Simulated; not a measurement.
# Mg12Sc, PBE: a self-consistent calculation at fixed positions

Program: an electronic-structure code (development build), plane waves with its own PAW datasets. The cell is a known structure type with other elements put in, then strained and with its atoms displaced. It was generated, and needn't be a real material.

## Input

Lengths are in Å, energies in eV and positions fractional. Keys for the starting density, mixing and convergence are left out.

```yaml
crystal:
  lattice:
    - [-0.002072, -0.009047, 5.385522]
    - [4.60869, -4.608772, 2.698741]
    - [4.620176, 4.618185, -2.702295]
  atoms:
    - { symbol: Mg, position: [0.48579, 0.003782, 0.497268] }
    - { symbol: Mg, position: [0.498581, 0.503931, 0.999508] }
    - { symbol: Mg, position: [0.006593, 0.001502, 0.50669] }
    - { symbol: Mg, position: [0.005088, 0.501279, 0.003156] }
    - { symbol: Sc, position: [0.015787, 0.99266, 0.007684] }
    - { symbol: Mg, position: [8.9e-05, 0.363126, 0.355738] }
    - { symbol: Mg, position: [0.365004, 0.640766, 0.355631] }
    - { symbol: Mg, position: [0.993932, 0.642832, 0.642193] }
    - { symbol: Mg, position: [0.641882, 0.363749, 0.643405] }
    - { symbol: Mg, position: [0.491049, 0.774256, 0.775756] }
    - { symbol: Mg, position: [0.267712, 0.233563, 0.785539] }
    - { symbol: Mg, position: [0.486867, 0.228945, 0.225066] }
    - { symbol: Mg, position: [0.716368, 0.787291, 0.221318] }
kpoints:
  mp_grid: { grid: [4, 3, 3], shift: [0.5, 0.5, 0.0] }
magnetization:
  spin_polarized: false
scf:
  occupations: { method: fermi_dirac }
  lower_state_search: "off"
hamiltonian:
  pseudopotentials: { kind: paw }
  xc: pbe
basis:
  ecutwfc: 420
```

## Result

- Free energy: -25216.8958 eV per cell, -1939.7612 eV per atom (its zero depends on the PAW datasets)
- Energy extrapolated to zero smearing: -25216.8174 eV per cell
- Valence electrons: 131
- k-points at the start of the run: 18
- Spin: not polarised

Electrons near each atom are the smooth valence density's integral over a sphere (radii in Å: Mg 1.40, Sc 1.40). The spheres may overlap, only waves up to 11 Å⁻¹ are summed, and the values aren't ionic charges.

| Atom | Electrons |
|---|---|
| Mg 1 | 9.31 |
| Mg 2 | 9.34 |
| Mg 3 | 9.31 |
| Mg 4 | 9.36 |
| Sc 5 | 9.34 |
| Mg 6 | 9.17 |
| Mg 7 | 9.19 |
| Mg 8 | 9.17 |
| Mg 9 | 9.17 |
| Mg 10 | 9.26 |
| Mg 11 | 9.25 |
| Mg 12 | 9.26 |
| Mg 13 | 9.23 |

Long-wave Fourier components of the smooth valence density, as its integral over the cell times exp(-iG·r), in electrons:

| h k l | d, Å | Re | Im |
|---|---|---|---|
| 0 0 1 | 6.529 | -6.50 | -0.58 |
| 0 1 0 | 6.515 | -8.16 | 0.60 |
| 1 1 -1 | 4.657 | -5.48 | -0.32 |
| 1 0 -1 | 4.653 | -4.22 | -1.92 |
| 1 1 0 | 4.650 | -5.20 | -1.74 |
| 1 0 0 | 4.643 | -5.13 | -3.06 |
| 0 1 1 | 4.614 | -11.2 | -0.52 |
| 0 1 -1 | 4.609 | -10.7 | 1.20 |
| 1 1 -2 | 3.281 | 5.72 | 0.63 |
| 1 0 -2 | 3.281 | 4.91 | 0.87 |
| 1 2 -1 | 3.276 | 5.55 | 0.20 |
| 1 2 0 | 3.275 | 6.30 | 0.57 |
| 1 1 1 | 3.274 | 6.00 | 2.16 |
| 1 -1 -1 | 3.272 | 5.70 | 1.15 |

This state isn't known to be the ground state.
